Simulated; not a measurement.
# NiCr, PBE: a self-consistent calculation at fixed positions

Program: an electronic-structure code (development build), plane waves with its own PAW datasets. The cell is a known structure type with other elements put in, at an estimated volume, with no exact symmetry. It was generated, and needn't be a real material.

## Input

Lengths are in Å, energies in eV and positions fractional. Keys for the starting density, mixing and convergence are left out.

```yaml
crystal:
  lattice:
    - [2.50595033, -0.02648267, 0.08622902]
    - [0.02744859, 2.57397815, -0.07220728]
    - [-0.27080011, 0.05037199, 3.50098318]
  atoms:
    - { symbol: Ni, position: [0.988546507, 0.007553651, 0.009069767], spin: 1.81, spin_axis: [0.0, 0.0, 1.0] }
    - { symbol: Cr, position: [0.488852404, 0.490029606, 0.506237597], spin: 2.71, spin_axis: [0.776, 0.0, 0.63073] }
kpoints:
  mp_grid: { grid: [7, 7, 5], shift: [0.5, 0.0, 0.5] }
magnetization:
  noncollinear: true
  spin_orbit: false
scf:
  occupations: { method: fermi_dirac, width: 0.079 }
hamiltonian:
  pseudopotentials: { kind: paw }
  xc: pbe
basis:
  ecutwfc: 420
```

## Result

The moments were held by a constraint that the input above leaves out: spin_locking {"lock_directions": true}.

- Free energy: -9217.2746 eV per cell, -4608.6373 eV per atom (its zero depends on the PAW datasets)
- Energy extrapolated to zero smearing: -9217.2456 eV per cell
- Valence electrons: 32
- k-points at the start of the run: 123
- Spin: spinor wavefunctions, with every site's spin moment under 0.01 μB

Electrons near each atom are the smooth valence density's integral over a sphere (radii in Å: Ni 1.38, Cr 1.40). The spheres may overlap, only waves up to 11 Å⁻¹ are summed, and the values aren't ionic charges.

| Atom | Electrons |
|---|---|
| Ni 1 | 18.11 |
| Cr 2 | 13.84 |

Long-wave Fourier components of the smooth valence density, as its integral over the cell times exp(-iG·r), in electrons:

| h k l | d, Å | Re | Im |
|---|---|---|---|
| 0 0 1 | 3.508 | 4.21 | -0.43 |
| 0 1 0 | 2.575 | 4.17 | -1.12 |
| 1 0 0 | 2.505 | 4.16 | 0.32 |
| 0 1 -1 | 2.090 | 17.6 | 0.80 |
| 1 0 -1 | 2.082 | 17.5 | 2.13 |
| 0 1 1 | 2.062 | 17.4 | -0.95 |
| 1 0 1 | 1.999 | 16.9 | 0.36 |
| 1 -1 0 | 1.797 | 15.1 | 1.17 |
| 1 1 0 | 1.794 | 15.1 | 0.99 |
| 0 0 2 | 1.754 | 14.8 | -1.49 |
| 1 1 -1 | 1.625 | 3.56 | -0.17 |
| 1 -1 -1 | 1.613 | 3.37 | 1.25 |
| 1 -1 1 | 1.586 | 3.45 | 0.67 |
| 1 1 1 | 1.572 | 3.47 | -0.71 |
